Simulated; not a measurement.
# K2Se, PBE: a self-consistent calculation at fixed positions

Program: an electronic-structure code (development build), plane waves with its own PAW datasets. The cell is strained, with displaced atoms. It was generated, and needn't be a real material.

## Input

Lengths are in Å, energies in eV and positions fractional. Keys for the starting density, mixing and convergence are left out.

```yaml
crystal:
  lattice:
    - [-0.011249, 3.759663, 3.727033]
    - [3.783047, -0.012722, 3.728506]
    - [3.785635, 3.763724, -0.01531]
  atoms:
    - { symbol: K, position: [0.273026, 0.268027, 0.235262] }
    - { symbol: K, position: [0.732574, 0.741021, 0.737383] }
    - { symbol: Se, position: [0.990633, 0.032515, 0.97398] }
kpoints:
  mp_grid: { grid: [4, 4, 4], shift: [0.5, 0.5, 0.5] }
magnetization:
  spin_polarized: false
scf:
  occupations: { method: fermi_dirac }
  lower_state_search: "off"
hamiltonian:
  pseudopotentials: { kind: paw }
  xc: pbe
basis:
  ecutwfc: 420
```

## Result

- Free energy: -8547.8527 eV per cell, -2849.2842 eV per atom (its zero depends on the PAW datasets)
- Energy extrapolated to zero smearing: -8547.8527 eV per cell
- Valence electrons: 34
- k-points at the start of the run: 32
- Spin: not polarised

Electrons near each atom are the smooth valence density's integral over a sphere (radii in Å: K 1.40, Se 1.40). The spheres may overlap, only waves up to 11 Å⁻¹ are summed, and the values aren't ionic charges.

| Atom | Electrons |
|---|---|
| K 1 | 7.86 |
| K 2 | 7.86 |
| Se 3 | 15.04 |

Long-wave Fourier components of the smooth valence density, as its integral over the cell times exp(-iG·r), in electrons:

| h k l | d, Å | Re | Im |
|---|---|---|---|
| 0 0 1 | 4.355 | 13.3 | 2.20 |
| 0 1 0 | 4.351 | 12.1 | -2.70 |
| 1 0 0 | 4.349 | 11.8 | 0.82 |
| 1 1 1 | 4.332 | 16.1 | 0.35 |
| 0 1 1 | 3.790 | 0.54 | -1.20 |
| 1 0 1 | 3.768 | 0.30 | 1.94 |
| 1 1 0 | 3.735 | 0.65 | -1.26 |
| 1 -1 0 | 2.675 | 18.6 | 2.70 |
| 1 1 2 | 2.669 | 18.6 | 2.91 |
| 1 0 -1 | 2.665 | 18.8 | -1.96 |
| 0 1 -1 | 2.659 | 18.1 | -4.60 |
| 1 2 1 | 2.655 | 18.3 | -1.75 |
| 2 1 1 | 2.647 | 18.3 | 0.95 |
| 1 -1 -1 | 2.284 | 9.01 | 0.85 |

This state isn't known to be the ground state.
